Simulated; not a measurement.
# Dy2Ge6, PBE: a self-consistent calculation at fixed positions

Program: an electronic-structure code (development build), plane waves with its own PAW datasets. The cell matches entry 1540915 of the Crystallography Open Database, at 1.022 times its volume per atom.

## Input

Lengths are in Å, energies in eV and positions fractional. Keys for the starting density, mixing and convergence are left out.

```yaml
crystal:
  lattice:
    - [2.03543555, 10.43399918, 0.0]
    - [2.03543555, -10.43399918, 0.0]
    - [0.0, 0.0, -3.94699255]
  atoms:
    - { symbol: Dy, position: [0.4161, 0.5839, 0.75], spin: 5.0 }
    - { symbol: Dy, position: [0.5839, 0.4161, 0.25], spin: -5.0 }
    - { symbol: Ge, position: [0.0375, 0.9625, 0.75] }
    - { symbol: Ge, position: [0.9625, 0.0375, 0.25] }
    - { symbol: Ge, position: [0.8044, 0.1956, 0.75] }
    - { symbol: Ge, position: [0.1956, 0.8044, 0.25] }
    - { symbol: Ge, position: [0.697, 0.303, 0.75] }
    - { symbol: Ge, position: [0.303, 0.697, 0.25] }
kpoints:
  mp_grid: { grid: [5, 5, 5], shift: [0.5, 0.5, 0.0] }
magnetization:
  spin_polarized: true
scf:
  occupations: { method: fermi_dirac }
hamiltonian:
  pseudopotentials: { kind: paw }
  xc: pbe
basis:
  ecutwfc: 420
```

## Result

- Free energy: -46983.3978 eV per cell, -5872.9247 eV per atom (its zero depends on the PAW datasets)
- Energy extrapolated to zero smearing: -46983.2083 eV per cell
- Valence electrons: 124
- k-points at the start of the run: 63 (the crystal's symmetry wasn't imposed)
- Spin: collinear
- Total spin moment of the cell: about 0.0 μB

Electrons near each atom are the smooth valence density's integral over a sphere (radii in Å: Dy 1.40, Ge 1.40). The spheres may overlap, only waves up to 11 Å⁻¹ are summed, and the values aren't ionic charges. The spin moments are the program's own, from other spheres that don't overlap.

| Atom | Electrons | Spin moment, μB |
|---|---|---|
| Dy 1 | 17.82 | 4.70 |
| Dy 2 | 17.82 | -4.70 |
| Ge 3 | 13.07 | 0.00 |
| Ge 4 | 13.07 | 0.00 |
| Ge 5 | 12.99 | 0.00 |
| Ge 6 | 12.99 | 0.00 |
| Ge 7 | 12.97 | 0.00 |
| Ge 8 | 12.97 | 0.00 |

Long-wave Fourier components of the smooth valence density, as its integral over the cell times exp(-iG·r), in electrons:

| h k l | d, Å | Re | Im |
|---|---|---|---|
| 1 -1 0 | 10.434 | 0.77 | 0.00 |
| 2 -2 0 | 5.217 | 7.77 | 0.00 |
| 0 1 0 | 3.996 | -3.99 | 0.00 |
| 1 0 0 | 3.996 | -3.99 | 0.00 |
| 1 -1 1 | 3.692 | -15.3 | 0.00 |
| 1 -1 -1 | 3.692 | 15.3 | 0.00 |
| 1 -2 0 | 3.513 | 16.0 | 0.00 |
| 2 -1 0 | 3.513 | 16.0 | 0.00 |
| 3 -3 0 | 3.478 | -6.05 | 0.00 |
| 2 -2 1 | 3.148 | -5.91 | 0.00 |
| 2 -2 -1 | 3.148 | 5.91 | 0.00 |
| 2 -3 0 | 2.914 | 28.6 | 0.00 |
| 3 -2 0 | 2.914 | 28.6 | 0.00 |
| 0 1 1 | 2.808 | 18.7 | 0.00 |

This state isn't known to be the ground state. An open f shell has many self-consistent states, and a run often ends in a higher one.
